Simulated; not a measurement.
# Os8Au4, LDA: a self-consistent calculation at fixed positions

Program: an electronic-structure code (development build), plane waves with its own PAW datasets. The cell is a known structure type with other elements put in, at an estimated volume. It was generated, and needn't be a real material.

## Input

Lengths are in Å, energies in eV and positions fractional. Keys for the starting density, mixing and convergence are left out.

```yaml
crystal:
  lattice:
    - [5.032879, 0.0, 0.0]
    - [-2.51644, 4.358602, 0.0]
    - [0.0, 0.0, 8.362585]
  atoms:
    - { symbol: Os, position: [0.0, 0.0, 0.0] }
    - { symbol: Os, position: [0.0, 0.0, 0.5] }
    - { symbol: Os, position: [0.833, 0.666, 0.25] }
    - { symbol: Os, position: [0.167, 0.833, 0.75] }
    - { symbol: Os, position: [0.334, 0.167, 0.25] }
    - { symbol: Os, position: [0.167, 0.334, 0.75] }
    - { symbol: Os, position: [0.833, 0.167, 0.25] }
    - { symbol: Os, position: [0.666, 0.833, 0.75] }
    - { symbol: Au, position: [0.3333, 0.6667, 0.063] }
    - { symbol: Au, position: [0.6666, 0.3333, 0.563] }
    - { symbol: Au, position: [0.3333, 0.6667, 0.437] }
    - { symbol: Au, position: [0.6667, 0.3334, 0.937] }
kpoints:
  mp_grid: { grid: [4, 4, 2], shift: [0.0, 0.0, 0.0] }
magnetization:
  spin_polarized: false
scf:
  occupations: { method: fermi_dirac }
  lower_state_search: "off"
hamiltonian:
  pseudopotentials: { kind: paw }
  xc: lda
basis:
  ecutwfc: 420
```

## Result

- Free energy: -140397.0549 eV per cell, -11699.7546 eV per atom (its zero depends on the PAW datasets)
- Energy extrapolated to zero smearing: -140396.8507 eV per cell
- Valence electrons: 204
- k-points at the start of the run: 14
- Spin: not polarised

Electrons near each atom are the smooth valence density's integral over a sphere (radii in Å: Os 1.40, Au 1.40). The spheres may overlap, only waves up to 11 Å⁻¹ are summed, and the values aren't ionic charges.

| Atom | Electrons |
|---|---|
| Os 1 | 15.23 |
| Os 2 | 15.23 |
| Os 3 | 15.31 |
| Os 4 | 15.31 |
| Os 5 | 15.31 |
| Os 6 | 15.31 |
| Os 7 | 15.31 |
| Os 8 | 15.31 |
| Au 9 | 17.91 |
| Au 10 | 17.91 |
| Au 11 | 17.91 |
| Au 12 | 17.91 |

Long-wave Fourier components of the smooth valence density, as its integral over the cell times exp(-iG·r), in electrons:

| h k l | d, Å | Re | Im |
|---|---|---|---|
| 0 1 0 | 4.359 | 6.14 | 0.00 |
| 1 0 0 | 4.359 | 6.14 | 0.00 |
| 1 -1 0 | 4.359 | 6.13 | -0.01 |
| 0 0 2 | 4.181 | -5.87 | 0.00 |
| 0 1 1 | 3.865 | -0.74 | 0.00 |
| 0 1 -1 | 3.865 | 0.73 | 0.01 |
| 1 0 1 | 3.865 | 0.74 | 0.00 |
| 1 0 -1 | 3.865 | -0.73 | 0.01 |
| 1 -1 1 | 3.865 | -0.74 | 0.01 |
| 1 -1 -1 | 3.865 | 0.74 | -0.01 |
| 0 1 2 | 3.017 | -7.31 | 0.00 |
| 0 1 -2 | 3.017 | -7.30 | 0.01 |
| 1 0 2 | 3.017 | -7.31 | 0.00 |
| 1 0 -2 | 3.017 | -7.30 | -0.01 |

This state isn't known to be the ground state.
